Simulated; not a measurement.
# B6K2H6, r2SCAN: a self-consistent calculation at fixed positions

Program: an electronic-structure code (development build), plane waves with its own PAW datasets. The cell is a slab in vacuum. It was generated, and needn't be a real material.

## Input

Lengths are in Å, energies in eV and positions fractional. Keys for the starting density, mixing and convergence are left out.

```yaml
crystal:
  lattice:
    - [6.590582, 0.0, 0.0]
    - [3.520775, 5.365151, 0.0]
    - [0.0, 0.0, 16.402368]
  atoms:
    - { symbol: B, position: [0.370678, 0.076462, 0.208926] }
    - { symbol: B, position: [0.266906, 0.265534, 0.117826] }
    - { symbol: B, position: [0.999233, 0.276644, 0.122727] }
    - { symbol: B, position: [0.08684, 0.080489, 0.203518] }
    - { symbol: B, position: [0.072876, 0.358463, 0.204495] }
    - { symbol: B, position: [0.290652, 0.981768, 0.126487] }
    - { symbol: K, position: [0.547311, 0.507984, 0.249577] }
    - { symbol: K, position: [0.828658, 0.868641, 0.087528] }
    - { symbol: H, position: [0.5197, 0.017664, 0.243849] }
    - { symbol: H, position: [0.329796, 0.347941, 0.075154] }
    - { symbol: H, position: [0.841766, 0.349401, 0.08037] }
    - { symbol: H, position: [0.034781, 0.994234, 0.238577] }
    - { symbol: H, position: [0.021147, 0.53229, 0.253302] }
    - { symbol: H, position: [0.334537, 0.83066, 0.071908] }
kpoints:
  mp_grid: { grid: [3, 4, 1], shift: [0.0, 0.0, 0.0] }
magnetization:
  spin_polarized: false
scf:
  occupations: { method: fermi_dirac }
  lower_state_search: "off"
hamiltonian:
  pseudopotentials: { kind: paw }
  xc: r2scan
basis:
  ecutwfc: 500
```

## Result

- Free energy: -4121.7856 eV per cell, -294.4133 eV per atom (its zero depends on the PAW datasets)
- Energy extrapolated to zero smearing: -4121.7856 eV per cell
- Valence electrons: 42
- k-points at the start of the run: 7
- Spin: not polarised

Electrons near each atom are the smooth valence density's integral over a sphere (radii in Å: B 1.15, K 1.40, H 0.66). The spheres may overlap, only waves up to 11 Å⁻¹ are summed, and the values aren't ionic charges.

| Atom | Electrons |
|---|---|
| B 1 | 3.66 |
| B 2 | 3.62 |
| B 3 | 3.79 |
| B 4 | 3.83 |
| B 5 | 3.56 |
| B 6 | 3.58 |
| K 7 | 7.79 |
| K 8 | 7.79 |
| H 9 | 0.95 |
| H 10 | 0.87 |
| H 11 | 0.85 |
| H 12 | 0.98 |
| H 13 | 0.74 |
| H 14 | 0.76 |

Long-wave Fourier components of the smooth valence density, as its integral over the cell times exp(-iG·r), in electrons:

| h k l | d, Å | Re | Im |
|---|---|---|---|
| 0 0 1 | 16.402 | 19.0 | -32.3 |
| 0 0 2 | 8.201 | -12.4 | -22.5 |
| 1 1 0 | 5.720 | -2.66 | -4.64 |
| 1 0 0 | 5.510 | 1.27 | -1.66 |
| 0 0 3 | 5.468 | -10.9 | -0.48 |
| 1 1 1 | 5.401 | -10.4 | 1.33 |
| 1 1 -1 | 5.401 | 1.13 | 0.19 |
| 0 1 0 | 5.365 | 2.55 | -3.72 |
| 1 0 1 | 5.223 | 1.88 | 0.72 |
| 1 0 -1 | 5.223 | 6.62 | -0.68 |
| 0 1 1 | 5.099 | 1.32 | -0.56 |
| 0 1 -1 | 5.099 | 9.51 | -0.60 |
| 1 1 2 | 4.692 | -4.73 | 13.2 |
| 1 1 -2 | 4.692 | -2.88 | 1.57 |

This state isn't known to be the ground state.
